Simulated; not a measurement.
# NbP, PBEsol: a self-consistent calculation at fixed positions

Program: an electronic-structure code (development build), plane waves with its own PAW datasets. The cell is a known structure type with other elements put in, at an estimated volume. It was generated, and needn't be a real material.

## Input

Lengths are in Å, energies in eV and positions fractional. Keys for the starting density, mixing and convergence are left out.

```yaml
crystal:
  lattice:
    - [3.26682939, 0.0, 0.0]
    - [-1.6334152, 2.82915714, 0.0]
    - [0.0, 0.0, 3.23439388]
  atoms:
    - { symbol: Nb, position: [0.0, 0.0, 0.0] }
    - { symbol: P, position: [0.3333, 0.6667, 0.5] }
kpoints:
  mp_grid: { grid: [6, 6, 6], shift: [0.0, 0.0, 0.0] }
magnetization:
  spin_polarized: false
scf:
  occupations: { method: fermi_dirac }
  lower_state_search: "off"
hamiltonian:
  pseudopotentials: { kind: paw }
  xc: pbesol
basis:
  ecutwfc: 420
```

## Result

- Free energy: -5237.6325 eV per cell, -2618.8162 eV per atom (its zero depends on the PAW datasets)
- Energy extrapolated to zero smearing: -5237.6217 eV per cell
- Valence electrons: 18
- k-points at the start of the run: 52
- Spin: not polarised

Electrons near each atom are the smooth valence density's integral over a sphere (radii in Å: Nb 1.40, P 1.39). The spheres may overlap, only waves up to 11 Å⁻¹ are summed, and the values aren't ionic charges.

| Atom | Electrons |
|---|---|
| Nb 1 | 11.70 |
| P 2 | 5.17 |

Long-wave Fourier components of the smooth valence density, as its integral over the cell times exp(-iG·r), in electrons:

| h k l | d, Å | Re | Im |
|---|---|---|---|
| 0 0 1 | 3.234 | 5.27 | 0.00 |
| 1 -1 0 | 2.829 | 5.54 | 1.33 |
| 0 1 0 | 2.829 | 5.54 | 1.33 |
| 1 0 0 | 2.829 | 5.54 | -1.33 |
| 1 -1 1 | 2.130 | 4.38 | -0.46 |
| 1 -1 -1 | 2.130 | 4.38 | -0.46 |
| 0 1 1 | 2.130 | 4.38 | -0.46 |
| 0 1 -1 | 2.130 | 4.38 | -0.46 |
| 1 0 1 | 2.130 | 4.38 | 0.46 |
| 1 0 -1 | 2.130 | 4.38 | 0.46 |
| 1 -2 0 | 1.633 | 2.25 | 0.00 |
| 2 -1 0 | 1.633 | 2.25 | 0.00 |
| 1 1 0 | 1.633 | 2.25 | 0.00 |
| 0 0 2 | 1.617 | 2.11 | 0.00 |

This state isn't known to be the ground state.
